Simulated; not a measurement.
# C2SiNH9, r2SCAN: a self-consistent calculation at fixed positions

Program: an electronic-structure code (development build), plane waves with its own PAW datasets. The system is an isolated atom, molecule or cluster in a periodic box.

## Input

Lengths are in Å, energies in eV and positions fractional. Keys for the starting density, mixing and convergence are left out.

```yaml
crystal:
  lattice:
    - [11.89795, 0.0, 0.0]
    - [0.0, 12.088525, 0.0]
    - [0.0, 0.0, 14.290074]
  atoms:
    - { symbol: C, position: [0.52512397, 0.470545619, 0.567750454] }
    - { symbol: C, position: [0.523881238, 0.591663399, 0.613955617] }
    - { symbol: Si, position: [0.550996303, 0.478722564, 0.444240203] }
    - { symbol: "N", position: [0.4241122, 0.502163214, 0.382382831] }
    - { symbol: H, position: [0.565306142, 0.417735649, 0.606333702] }
    - { symbol: H, position: [0.434483837, 0.435739258, 0.574091235] }
    - { symbol: H, position: [0.469306123, 0.632055962, 0.578025119] }
    - { symbol: H, position: [0.51099531, 0.573562094, 0.688741925] }
    - { symbol: H, position: [0.610100613, 0.613480359, 0.609183577] }
    - { symbol: H, position: [0.626162423, 0.574262545, 0.438131758] }
    - { symbol: H, position: [0.600309995, 0.367944038, 0.416215361] }
    - { symbol: H, position: [0.373837577, 0.555725141, 0.407845569] }
    - { symbol: H, position: [0.453682714, 0.53619767, 0.311258075] }
kpoints:
  mp_grid: { grid: [1, 1, 1], shift: [0.0, 0.0, 0.0] }
magnetization:
  spin_polarized: false
scf:
  occupations: { method: fixed }
  lower_state_search: "off"
hamiltonian:
  pseudopotentials: { kind: paw }
  xc: r2scan
basis:
  ecutwfc: 500
```

## Result

- Free energy: -1671.4855 eV per cell, -128.5758 eV per atom (its zero depends on the PAW datasets)
- Valence electrons: 26
- k-points at the start of the run: 1
- Spin: not polarised

Electrons near each atom are the smooth valence density's integral over a sphere (radii in Å: C 1.06, Si 1.40, N 1.02, H 0.66). The spheres may overlap, only waves up to 11 Å⁻¹ are summed, and the values aren't ionic charges.

| Atom | Electrons |
|---|---|
| C 1 | 4.61 |
| C 2 | 4.70 |
| Si 3 | 4.58 |
| N 4 | 5.33 |
| H 5 | 1.05 |
| H 6 | 0.80 |
| H 7 | 1.06 |
| H 8 | 0.87 |
| H 9 | 0.92 |
| H 10 | 0.76 |
| H 11 | 0.72 |
| H 12 | 1.08 |
| H 13 | 0.75 |

Long-wave Fourier components of the smooth valence density, as its integral over the cell times exp(-iG·r), in electrons:

| h k l | d, Å | Re | Im |
|---|---|---|---|
| 0 0 1 | 14.290 | -20.3 | 0.26 |
| 0 1 0 | 12.088 | -23.0 | 2.05 |
| 1 0 0 | 11.898 | -23.0 | 0.92 |
| 0 1 1 | 9.229 | 16.2 | -0.80 |
| 0 1 -1 | 9.229 | 19.7 | -1.52 |
| 1 0 1 | 9.143 | 15.7 | -2.03 |
| 1 0 -1 | 9.143 | 20.1 | -0.28 |
| 1 1 0 | 8.480 | 20.3 | -2.25 |
| 1 -1 0 | 8.480 | 20.3 | 1.50 |
| 1 1 1 | 7.292 | -12.1 | 1.38 |
| 1 1 -1 | 7.292 | -19.7 | 2.09 |
| 1 -1 1 | 7.292 | -15.3 | 0.51 |
| 1 -1 -1 | 7.292 | -16.3 | -1.17 |
| 0 0 2 | 7.145 | 7.44 | -0.55 |

This state isn't known to be the ground state.
